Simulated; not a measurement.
# O3Eu, PBE: a self-consistent calculation at fixed positions

Program: an electronic-structure code (development build), plane waves with its own PAW datasets. The system is an isolated atom, molecule or cluster in a periodic box.

## Input

Lengths are in Å, energies in eV and positions fractional. Keys for the starting density, mixing and convergence are left out.

```yaml
crystal:
  lattice:
    - [15.660134, 0.0, 0.0]
    - [0.0, 15.660134, 0.0]
    - [0.0, 0.0, 15.660134]
  atoms:
    - { symbol: O, position: [0.5, 0.5, 0.5] }
    - { symbol: Eu, position: [0.5, 0.5, 0.632573851], spin: 7 }
    - { symbol: O, position: [0.367426149, 0.5, 0.632573851] }
    - { symbol: O, position: [0.5, 0.367426149, 0.632573851] }
kpoints:
  mp_grid: { grid: [1, 1, 1], shift: [0.0, 0.0, 0.0] }
magnetization:
  spin_polarized: true
scf:
  occupations: { method: gaussian, width: 0.0786 }
hamiltonian:
  pseudopotentials: { kind: paw }
  xc: pbe
total_charge: -1
basis:
  ecutwfc: 420
```

## Result

- Free energy: -10465.8434 eV per cell, -2616.4608 eV per atom (its zero depends on the PAW datasets)
- Energy extrapolated to zero smearing: -10465.8434 eV per cell
- Valence electrons: 36
- k-points at the start of the run: 1
- Spin: collinear
- Total spin moment of the cell: about 4.0 μB

Electrons near each atom are the smooth valence density's integral over a sphere (radii in Å: O 0.95, Eu 1.40). The spheres may overlap, only waves up to 11 Å⁻¹ are summed, and the values aren't ionic charges. The spin moments are the program's own, from other spheres that don't overlap.

| Atom | Electrons | Spin moment, μB |
|---|---|---|
| O 1 | 5.42 | -0.70 |
| Eu 2 | 15.24 | 5.82 |
| O 3 | 5.42 | -0.70 |
| O 4 | 5.42 | -0.70 |

Long-wave Fourier components of the smooth valence density, as its integral over the cell times exp(-iG·r), in electrons:

| h k l | d, Å | Re | Im |
|---|---|---|---|
| 0 0 1 | 15.660 | -25.9 | 21.3 |
| 0 1 0 | 15.660 | -33.2 | -4.81 |
| 1 0 0 | 15.660 | -33.2 | -4.81 |
| 0 1 1 | 11.073 | 27.5 | -16.2 |
| 0 1 -1 | 11.073 | 20.4 | 22.5 |
| 1 0 1 | 11.073 | 27.5 | -16.2 |
| 1 0 -1 | 11.073 | 20.4 | 22.5 |
| 1 1 0 | 11.073 | 30.4 | 9.47 |
| 1 -1 0 | 11.073 | 30.4 | 0.00 |
| 1 1 1 | 9.041 | -29.1 | 11.2 |
| 1 1 -1 | 9.041 | -15.2 | -23.7 |
| 1 -1 1 | 9.041 | -22.1 | 17.4 |
| 1 -1 -1 | 9.041 | -22.1 | -17.4 |
| 0 0 2 | 7.830 | 3.56 | -27.0 |

This state isn't known to be the ground state.
